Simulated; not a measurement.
# SrPt3Al2, PBE: a self-consistent calculation at fixed positions

Program: an electronic-structure code (development build), plane waves with its own PAW datasets. The cell is strained, with displaced atoms. It was generated, and needn't be a real material.

## Input

Lengths are in Å, energies in eV and positions fractional. Keys for the starting density, mixing and convergence are left out.

```yaml
crystal:
  lattice:
    - [5.857934, 0.007077, -0.003617]
    - [-2.922838, 5.025581, 0.006695]
    - [-0.002487, 0.00388, 4.061853]
  atoms:
    - { symbol: Sr, position: [0.109139, 0.066901, 0.995635] }
    - { symbol: Pt, position: [0.490441, 0.027301, 0.490666] }
    - { symbol: Pt, position: [0.483049, 0.496821, 0.5398] }
    - { symbol: Pt, position: [0.987292, 0.497655, 0.4944] }
    - { symbol: Al, position: [0.677081, 0.349582, 0.961366] }
    - { symbol: Al, position: [0.25967, 0.625539, 0.996295] }
kpoints:
  mp_grid: { grid: [4, 4, 5], shift: [0.5, 0.5, 0.0] }
magnetization:
  spin_polarized: false
scf:
  occupations: { method: fermi_dirac }
  lower_state_search: "off"
hamiltonian:
  pseudopotentials: { kind: paw }
  xc: pbe
basis:
  ecutwfc: 420
```

## Result

- Free energy: -42192.7150 eV per cell, -7032.1192 eV per atom (its zero depends on the PAW datasets)
- Energy extrapolated to zero smearing: -42192.6807 eV per cell
- Valence electrons: 70
- k-points at the start of the run: 40
- Spin: not polarised

Electrons near each atom are the smooth valence density's integral over a sphere (radii in Å: Sr 1.40, Pt 1.40, Al 1.40). The spheres may overlap, only waves up to 11 Å⁻¹ are summed, and the values aren't ionic charges.

| Atom | Electrons |
|---|---|
| Sr 1 | 8.15 |
| Pt 2 | 16.97 |
| Pt 3 | 17.01 |
| Pt 4 | 17.11 |
| Al 5 | 2.47 |
| Al 6 | 2.37 |

Long-wave Fourier components of the smooth valence density, as its integral over the cell times exp(-iG·r), in electrons:

| h k l | d, Å | Re | Im |
|---|---|---|---|
| 1 0 0 | 5.067 | -10.2 | -6.10 |
| 1 -1 0 | 5.057 | -9.50 | -5.27 |
| 0 1 0 | 5.029 | -10.7 | -6.22 |
| 0 0 1 | 4.062 | -31.5 | 2.65 |
| 1 -1 -1 | 3.170 | 15.7 | -2.90 |
| 1 0 -1 | 3.170 | 14.2 | 0.32 |
| 1 0 1 | 3.169 | 14.7 | -4.80 |
| 1 -1 1 | 3.164 | 15.2 | 4.99 |
| 0 1 1 | 3.163 | 15.0 | -2.82 |
| 0 1 -1 | 3.157 | 14.7 | 3.40 |
| 2 -1 0 | 2.929 | -7.55 | -3.88 |
| 1 1 0 | 2.913 | -7.97 | -2.17 |
| 1 -2 0 | 2.907 | -4.56 | -3.63 |
| 2 0 0 | 2.534 | 27.2 | 0.71 |

This state isn't known to be the ground state.
